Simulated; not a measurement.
# N2C8Br4CoCu, r2SCAN: a self-consistent calculation at fixed positions

Program: an electronic-structure code (development build), plane waves with its own PAW datasets. The cell is a crystal's, with a point defect. It was generated, and needn't be a real material.

## Input

Lengths are in Å, energies in eV and positions fractional. Keys for the starting density, mixing and convergence are left out.

```yaml
crystal:
  lattice:
    - [0.154495, 6.780237, -0.031412]
    - [6.834634, -3.231455, 0.030652]
    - [-1.986227, 3.380537, -8.09474]
  atoms:
    - { symbol: "N", position: [0.874976, 0.86229, 0.110305] }
    - { symbol: "N", position: [0.114902, 0.105167, 0.868477] }
    - { symbol: C, position: [0.873158, 0.992836, 0.284324] }
    - { symbol: C, position: [0.144981, 0.996842, 0.721939] }
    - { symbol: C, position: [0.766153, 0.646964, 0.132223] }
    - { symbol: C, position: [0.270281, 0.360363, 0.860546] }
    - { symbol: C, position: [0.753638, 0.884993, 0.014598] }
    - { symbol: C, position: [0.881527, 0.10455, 0.981948] }
    - { symbol: C, position: [0.261567, 0.08604, 0.97139] }
    - { symbol: C, position: [0.125339, 0.892016, 0.013669] }
    - { symbol: Br, position: [0.147927, 0.612202, 0.316358] }
    - { symbol: Br, position: [0.834792, 0.387703, 0.676405] }
    - { symbol: Co, position: [0.243433, 0.488877, 0.507317] }
    - { symbol: Cu, position: [0.738634, 0.494202, 0.501762] }
    - { symbol: Br, position: [0.430497, 0.235714, 0.340583] }
    - { symbol: Br, position: [0.536511, 0.746744, 0.642852] }
kpoints:
  mp_grid: { grid: [3, 3, 3], shift: [0.0, 0.5, 0.5] }
magnetization:
  spin_polarized: false
scf:
  occupations: { method: fermi_dirac, width: 0.0737 }
  lower_state_search: "off"
hamiltonian:
  pseudopotentials: { kind: paw }
  xc: r2scan
basis:
  ecutwfc: 500
```

## Result

- Free energy: -25679.7895 eV per cell, -1604.9868 eV per atom (its zero depends on the PAW datasets)
- Energy extrapolated to zero smearing: -25679.6452 eV per cell
- Valence electrons: 106
- k-points at the start of the run: 14
- Spin: not polarised

Electrons near each atom are the smooth valence density's integral over a sphere (radii in Å: N 1.02, C 1.06, Br 1.40, Co 1.39, Cu 1.40). The spheres may overlap, only waves up to 11 Å⁻¹ are summed, and the values aren't ionic charges.

| Atom | Electrons |
|---|---|
| N 1 | 5.47 |
| N 2 | 5.53 |
| C 3 | 3.34 |
| C 4 | 3.99 |
| C 5 | 3.26 |
| C 6 | 2.95 |
| C 7 | 3.79 |
| C 8 | 3.70 |
| C 9 | 3.68 |
| C 10 | 3.87 |
| Br 11 | 5.99 |
| Br 12 | 6.04 |
| Co 13 | 16.05 |
| Cu 14 | 18.21 |
| Br 15 | 6.00 |
| Br 16 | 6.03 |

Long-wave Fourier components of the smooth valence density, as its integral over the cell times exp(-iG·r), in electrons:

| h k l | d, Å | Re | Im |
|---|---|---|---|
| 0 0 1 | 8.074 | -22.1 | 1.38 |
| 0 1 0 | 6.688 | -21.7 | -0.17 |
| 1 0 0 | 5.971 | 10.3 | 1.14 |
| 0 1 -1 | 5.929 | 40.7 | 3.01 |
| 1 -1 1 | 5.797 | 10.5 | 0.66 |
| 1 0 1 | 5.562 | 15.7 | -2.38 |
| 1 -1 0 | 5.366 | 16.2 | -4.61 |
| 0 1 1 | 4.615 | 50.1 | 2.31 |
| 1 0 -1 | 4.286 | 6.77 | -0.77 |
| 1 -1 2 | 4.246 | 7.67 | -0.07 |
| 0 0 2 | 4.037 | 27.9 | -1.32 |
| 0 1 -2 | 3.916 | -35.6 | -3.20 |
| 1 1 0 | 3.890 | 0.44 | -2.35 |
| 1 0 2 | 3.855 | 15.8 | 4.40 |

This state isn't known to be the ground state.
